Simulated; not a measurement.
# Ni2As2, r2SCAN: a self-consistent calculation at fixed positions

Program: an electronic-structure code (development build), plane waves with its own PAW datasets. The cell is a known structure type with other elements put in, at an estimated volume. It was generated, and needn't be a real material.

## Input

Lengths are in Å, energies in eV and positions fractional. Keys for the starting density, mixing and convergence are left out.

```yaml
crystal:
  lattice:
    - [2.58931204, 2.58931204, 0.0]
    - [-2.58931204, 2.58931204, 0.0]
    - [0.0, 0.0, 5.17862409]
  atoms:
    - { symbol: Ni, position: [0.0, 0.0, 0.0], spin: 3.0 }
    - { symbol: Ni, position: [0.5, 0.5, 0.5], spin: 3.0 }
    - { symbol: As, position: [0.0, 0.0, 0.5] }
    - { symbol: As, position: [0.5, 0.5, 0.0] }
kpoints:
  mp_grid: { grid: [5, 5, 4], shift: [0.0, 0.0, 0.0] }
magnetization:
  spin_polarized: true
scf:
  occupations: { method: fermi_dirac, width: 0.0951 }
hamiltonian:
  pseudopotentials: { kind: paw }
  xc: r2scan
basis:
  ecutwfc: 500
```

## Result

- Free energy: -21419.1809 eV per cell, -5354.7952 eV per atom (its zero depends on the PAW datasets)
- Energy extrapolated to zero smearing: -21419.1383 eV per cell
- Valence electrons: 66
- k-points at the start of the run: 18
- Spin: collinear, with every site's spin moment under 0.01 μB

Electrons near each atom are the smooth valence density's integral over a sphere (radii in Å: Ni 1.38, As 1.40). The spheres may overlap, only waves up to 11 Å⁻¹ are summed, and the values aren't ionic charges.

| Atom | Electrons |
|---|---|
| Ni 1 | 17.40 |
| Ni 2 | 17.40 |
| As 3 | 14.00 |
| As 4 | 14.00 |

Long-wave Fourier components of the smooth valence density, as the integral over the cell of the density times exp(-iG·r), in electrons:

| h k l | d, Å | Re | Im |
|---|---|---|---|
| 0 1 1 | 2.990 | 7.18 | 0.00 |
| 0 1 -1 | 2.990 | 7.18 | 0.00 |
| 1 0 1 | 2.990 | 7.18 | 0.00 |
| 1 0 -1 | 2.990 | 7.18 | 0.00 |
| 0 0 2 | 2.589 | 43.1 | 0.00 |
| 1 1 0 | 2.589 | 43.1 | 0.00 |
| 1 -1 0 | 2.589 | 43.1 | 0.00 |
| 1 1 2 | 1.831 | 32.5 | 0.00 |
| 1 1 -2 | 1.831 | 32.5 | 0.00 |
| 1 -1 2 | 1.831 | 32.5 | 0.00 |
| 1 -1 -2 | 1.831 | 32.5 | 0.00 |
| 0 2 0 | 1.831 | 32.5 | 0.00 |
| 2 0 0 | 1.831 | 32.5 | 0.00 |
| 0 1 3 | 1.561 | 5.79 | 0.00 |

This state isn't known to be the ground state.
